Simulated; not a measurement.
# HSb, PBE: a self-consistent calculation at fixed positions

Program: an electronic-structure code (development build), plane waves with its own PAW datasets. The cell is a known structure type with other elements put in, then strained and with its atoms displaced. It was generated, and needn't be a real material.

## Input

Lengths are in Å, energies in eV and positions fractional. Keys for the starting density, mixing and convergence are left out.

```yaml
crystal:
  lattice:
    - [-0.004859, 2.90857, 2.907571]
    - [2.901149, -3.1e-05, 2.902743]
    - [2.906624, 2.909217, -0.005506]
  atoms:
    - { symbol: H, position: [0.012587, 0.008324, 0.98579] }
    - { symbol: Sb, position: [0.242454, 0.244729, 0.239391] }
kpoints:
  mp_grid: { grid: [5, 5, 5], shift: [0.0, 0.0, 0.0] }
magnetization:
  spin_polarized: false
scf:
  occupations: { method: gaussian, width: 0.288 }
  lower_state_search: "off"
hamiltonian:
  pseudopotentials: { kind: paw }
  xc: pbe
basis:
  ecutwfc: 420
```

## Result

- Free energy: -6498.4261 eV per cell, -3249.2131 eV per atom (its zero depends on the PAW datasets)
- Energy extrapolated to zero smearing: -6498.3999 eV per cell
- Valence electrons: 16
- k-points at the start of the run: 63
- Spin: not polarised

Electrons near each atom are the smooth valence density's integral over a sphere (radii in Å: H 0.66, Sb 1.40). The spheres may overlap, only waves up to 11 Å⁻¹ are summed, and the values aren't ionic charges.

| Atom | Electrons |
|---|---|
| H 1 | 0.51 |
| Sb 2 | 12.72 |

Long-wave Fourier components of the smooth valence density, as its integral over the cell times exp(-iG·r), in electrons:

| h k l | d, Å | Re | Im |
|---|---|---|---|
| 0 0 1 | 3.362 | 1.33 | -9.47 |
| 1 0 0 | 3.361 | 1.15 | -9.60 |
| 0 1 0 | 3.354 | 1.01 | -9.57 |
| 1 1 1 | 3.353 | -0.70 | 9.41 |
| 1 0 1 | 2.909 | -7.87 | -0.97 |
| 1 1 0 | 2.908 | -7.90 | -0.78 |
| 0 1 1 | 2.906 | -7.87 | -0.83 |
| 1 0 -1 | 2.059 | 6.48 | -0.19 |
| 0 1 -1 | 2.057 | 6.47 | -0.26 |
| 2 1 1 | 2.056 | 6.36 | 1.12 |
| 1 1 2 | 2.056 | 6.34 | 1.30 |
| 1 -1 0 | 2.056 | 6.48 | 0.07 |
| 1 2 1 | 2.052 | 6.36 | 1.04 |
| 1 1 -1 | 1.755 | 0.32 | -5.06 |

This state isn't known to be the ground state.
